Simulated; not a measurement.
# Sr2N4H8, r2SCAN: a self-consistent calculation at fixed positions

Program: an electronic-structure code (development build), plane waves with its own PAW datasets. The cell is disordered. It was generated, and needn't be a real material. It carries a charge of +1 e.

## Input

Lengths are in Å, energies in eV and positions fractional. Keys for the starting density, mixing and convergence are left out.

```yaml
crystal:
  lattice:
    - [6.151571, -1.575731, -1.151984]
    - [0.195134, 5.474358, 0.754086]
    - [-0.90025, 0.445162, 5.459139]
  atoms:
    - { symbol: Sr, position: [0.123447, 0.534661, 0.489511] }
    - { symbol: Sr, position: [0.744448, 0.125766, 0.895306] }
    - { symbol: "N", position: [0.174276, 0.078278, 0.340531] }
    - { symbol: "N", position: [0.498698, 0.063636, 0.282012] }
    - { symbol: "N", position: [0.301625, 0.881854, 0.886071] }
    - { symbol: "N", position: [0.259474, 0.269043, 0.024984] }
    - { symbol: H, position: [0.453721, 0.565521, 0.963961] }
    - { symbol: H, position: [0.420603, 0.411761, 0.308916] }
    - { symbol: H, position: [0.083037, 0.017384, 0.824693] }
    - { symbol: H, position: [0.829728, 0.098094, 0.410255] }
    - { symbol: H, position: [0.773074, 0.615939, 0.711507] }
    - { symbol: H, position: [0.786172, 0.607873, 0.039651] }
    - { symbol: H, position: [0.560168, 0.71313, 0.18598] }
    - { symbol: H, position: [0.073757, 0.764225, 0.001222] }
kpoints:
  mp_grid: { grid: [3, 4, 4], shift: [0.0, 0.0, 0.0] }
magnetization:
  spin_polarized: false
scf:
  occupations: { method: tetrahedron }
  lower_state_search: "off"
hamiltonian:
  pseudopotentials: { kind: paw }
  xc: r2scan
total_charge: 1
basis:
  ecutwfc: 500
```

## Result

- Free energy: -8760.2067 eV per cell, -625.7291 eV per atom (its zero depends on the PAW datasets)
- Valence electrons: 47
- k-points at the start of the run: 26
- Spin: not polarised

Electrons near each atom are the smooth valence density's integral over a sphere (radii in Å: Sr 1.40, N 1.02, H 0.66). The spheres may overlap, only waves up to 11 Å⁻¹ are summed, and the values aren't ionic charges.

| Atom | Electrons |
|---|---|
| Sr 1 | 7.88 |
| Sr 2 | 7.88 |
| N 3 | 4.22 |
| N 4 | 4.14 |
| N 5 | 4.26 |
| N 6 | 4.27 |
| H 7 | 0.44 |
| H 8 | 0.43 |
| H 9 | 0.48 |
| H 10 | 0.51 |
| H 11 | 0.50 |
| H 12 | 0.50 |
| H 13 | 0.43 |
| H 14 | 0.45 |

Long-wave Fourier components of the smooth valence density, as the integral over the cell of the density times exp(-iG·r), in electrons:

| h k l | d, Å | Re | Im |
|---|---|---|---|
| 1 0 0 | 5.954 | 1.00 | -9.11 |
| 0 1 0 | 5.326 | 7.32 | -6.63 |
| 0 0 1 | 5.150 | 4.71 | -2.33 |
| 1 0 -1 | 4.701 | -0.95 | 1.65 |
| 1 -1 0 | 4.366 | -7.14 | 1.53 |
| 1 -1 -1 | 4.104 | 5.43 | 3.64 |
| 0 1 1 | 3.989 | 4.16 | -4.07 |
| 1 1 0 | 3.665 | -3.47 | 2.99 |
| 0 1 -1 | 3.469 | 9.18 | -1.57 |
| 1 0 1 | 3.398 | -9.46 | 5.33 |
| 1 1 -1 | 3.137 | 4.38 | -8.20 |
| 2 0 -1 | 3.026 | -4.63 | 13.1 |
| 2 -1 -1 | 2.983 | 0.16 | -4.93 |
| 2 0 0 | 2.977 | -8.75 | -4.76 |

This state isn't known to be the ground state.
